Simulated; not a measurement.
# N3O6CdCs, PBE: a self-consistent calculation at fixed positions

Program: an electronic-structure code (development build), plane waves with its own PAW datasets. The cell is strained, with displaced atoms. It was generated, and needn't be a real material.

## Input

Lengths are in Å, energies in eV and positions fractional. Keys for the starting density, mixing and convergence are left out.

```yaml
crystal:
  lattice:
    - [3.945379, 2.277973, 3.205638]
    - [-3.943904, 2.275356, 3.205683]
    - [-0.001529, -4.552758, 3.205248]
  atoms:
    - { symbol: "N", position: [0.04155, 0.084208, 0.487483] }
    - { symbol: "N", position: [0.487491, 0.042487, 0.086256] }
    - { symbol: "N", position: [0.085045, 0.486298, 0.036793] }
    - { symbol: O, position: [0.86579, 0.008896, 0.611195] }
    - { symbol: O, position: [0.615124, 0.872836, 0.001896] }
    - { symbol: O, position: [0.001077, 0.611711, 0.868147] }
    - { symbol: Cd, position: [0.017026, 0.018225, 0.022867] }
    - { symbol: O, position: [0.251098, 0.081432, 0.559185] }
    - { symbol: O, position: [0.570495, 0.250369, 0.081054] }
    - { symbol: O, position: [0.07133, 0.575504, 0.25243] }
    - { symbol: Cs, position: [0.560121, 0.553296, 0.557329] }
kpoints:
  mp_grid: { grid: [3, 3, 3], shift: [0.5, 0.5, 0.5] }
magnetization:
  spin_polarized: false
scf:
  occupations: { method: fermi_dirac }
  lower_state_search: "off"
hamiltonian:
  pseudopotentials: { kind: paw }
  xc: pbe
basis:
  ecutwfc: 420
```

## Result

- Free energy: -18473.3401 eV per cell, -1679.3946 eV per atom (its zero depends on the PAW datasets)
- Energy extrapolated to zero smearing: -18473.3400 eV per cell
- Valence electrons: 80
- k-points at the start of the run: 14
- Spin: not polarised

Electrons near each atom are the smooth valence density's integral over a sphere (radii in Å: N 1.02, O 0.95, Cd 1.40, Cs 1.40). The spheres may overlap, only waves up to 11 Å⁻¹ are summed, and the values aren't ionic charges.

| Atom | Electrons |
|---|---|
| N 1 | 6.01 |
| N 2 | 5.95 |
| N 3 | 5.80 |
| O 4 | 5.90 |
| O 5 | 5.91 |
| O 6 | 5.92 |
| Cd 7 | 18.48 |
| O 8 | 5.96 |
| O 9 | 5.94 |
| O 10 | 5.83 |
| Cs 11 | 6.70 |

Long-wave Fourier components of the smooth valence density, as its integral over the cell times exp(-iG·r), in electrons:

| h k l | d, Å | Re | Im |
|---|---|---|---|
| 1 0 0 | 5.571 | 20.0 | -1.04 |
| 0 1 0 | 5.568 | 19.9 | -2.14 |
| 0 0 1 | 5.568 | 19.5 | -2.57 |
| 1 -1 0 | 3.945 | 11.6 | -1.47 |
| 1 0 -1 | 3.945 | 12.0 | 1.89 |
| 0 1 -1 | 3.942 | 11.8 | 0.02 |
| 0 1 1 | 3.932 | 5.63 | 2.76 |
| 1 1 0 | 3.932 | 5.51 | 3.77 |
| 1 0 1 | 3.932 | 5.44 | 3.26 |
| 1 -1 -1 | 3.220 | -5.08 | -6.31 |
| 1 1 -1 | 3.218 | -5.66 | 7.88 |
| 1 -1 1 | 3.218 | -6.64 | 6.81 |
| 1 1 1 | 3.205 | 1.25 | 11.0 |
| 2 0 0 | 2.785 | 26.2 | -14.2 |

This state isn't known to be the ground state.
